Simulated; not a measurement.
# Sn2Li5, a composed functional: a self-consistent calculation at fixed positions

Program: an electronic-structure code (development build), plane waves with its own PAW datasets. The cell matches entry 7221114 of the Crystallography Open Database, at 0.984 times its volume per atom.

## Input

Lengths are in Å, energies in eV and positions fractional. Keys for the starting density, mixing and convergence are left out.

```yaml
crystal:
  lattice:
    - [2.35700398, 1.36081675, 6.57375372]
    - [-2.35700398, 1.36081675, 6.57375372]
    - [0.0, -2.72163349, 6.57375372]
  atoms:
    - { symbol: Sn, position: [0.0727, 0.0727, 0.0727] }
    - { symbol: Sn, position: [0.9273, 0.9273, 0.9273] }
    - { symbol: Li, position: [0.5, 0.5, 0.5] }
    - { symbol: Li, position: [0.21, 0.21, 0.21] }
    - { symbol: Li, position: [0.79, 0.79, 0.79] }
    - { symbol: Li, position: [0.352, 0.352, 0.352] }
    - { symbol: Li, position: [0.648, 0.648, 0.648] }
kpoints:
  mp_grid: { grid: [5, 5, 5], shift: [0.0, 0.0, 0.0] }
magnetization:
  spin_polarized: false
scf:
  occupations: { method: fermi_dirac }
  lower_state_search: "off"
hamiltonian:
  pseudopotentials: { kind: paw }
  xc: { exchange: r2scan, correlation: pbe }
basis:
  ecutwfc: 500
```

## Result

- Free energy: -13105.4621 eV per cell, -1872.2089 eV per atom (its zero depends on the PAW datasets)
- Energy extrapolated to zero smearing: -13105.4377 eV per cell
- Valence electrons: 43
- k-points at the start of the run: 19
- Spin: not polarised

Electrons near each atom are the smooth valence density's integral over a sphere (radii in Å: Sn 1.40, Li 1.40). The spheres may overlap, only waves up to 11 Å⁻¹ are summed, and the values aren't ionic charges.

| Atom | Electrons |
|---|---|
| Sn 1 | 12.29 |
| Sn 2 | 12.29 |
| Li 3 | 2.49 |
| Li 4 | 2.72 |
| Li 5 | 2.72 |
| Li 6 | 2.61 |
| Li 7 | 2.61 |

Long-wave Fourier components of the smooth valence density, as its integral over the cell times exp(-iG·r), in electrons:

| h k l | d, Å | Re | Im |
|---|---|---|---|
| 1 1 1 | 6.574 | 3.61 | 0.00 |
| 0 1 0 | 3.998 | 14.5 | 0.00 |
| 1 0 0 | 3.998 | 14.5 | 0.00 |
| 0 0 1 | 3.998 | 14.5 | 0.00 |
| 0 1 1 | 3.772 | 9.09 | 0.00 |
| 1 0 1 | 3.772 | 9.09 | 0.00 |
| 1 1 0 | 3.772 | 9.09 | 0.00 |
| 2 2 2 | 3.287 | -11.9 | 0.00 |
| 1 2 1 | 3.144 | -3.62 | 0.00 |
| 2 1 1 | 3.144 | -3.62 | 0.00 |
| 1 1 2 | 3.144 | -3.62 | 0.00 |
| 1 2 2 | 2.837 | -8.25 | 0.00 |
| 2 1 2 | 2.837 | -8.25 | 0.00 |
| 2 2 1 | 2.837 | -8.25 | 0.00 |

This state isn't known to be the ground state.
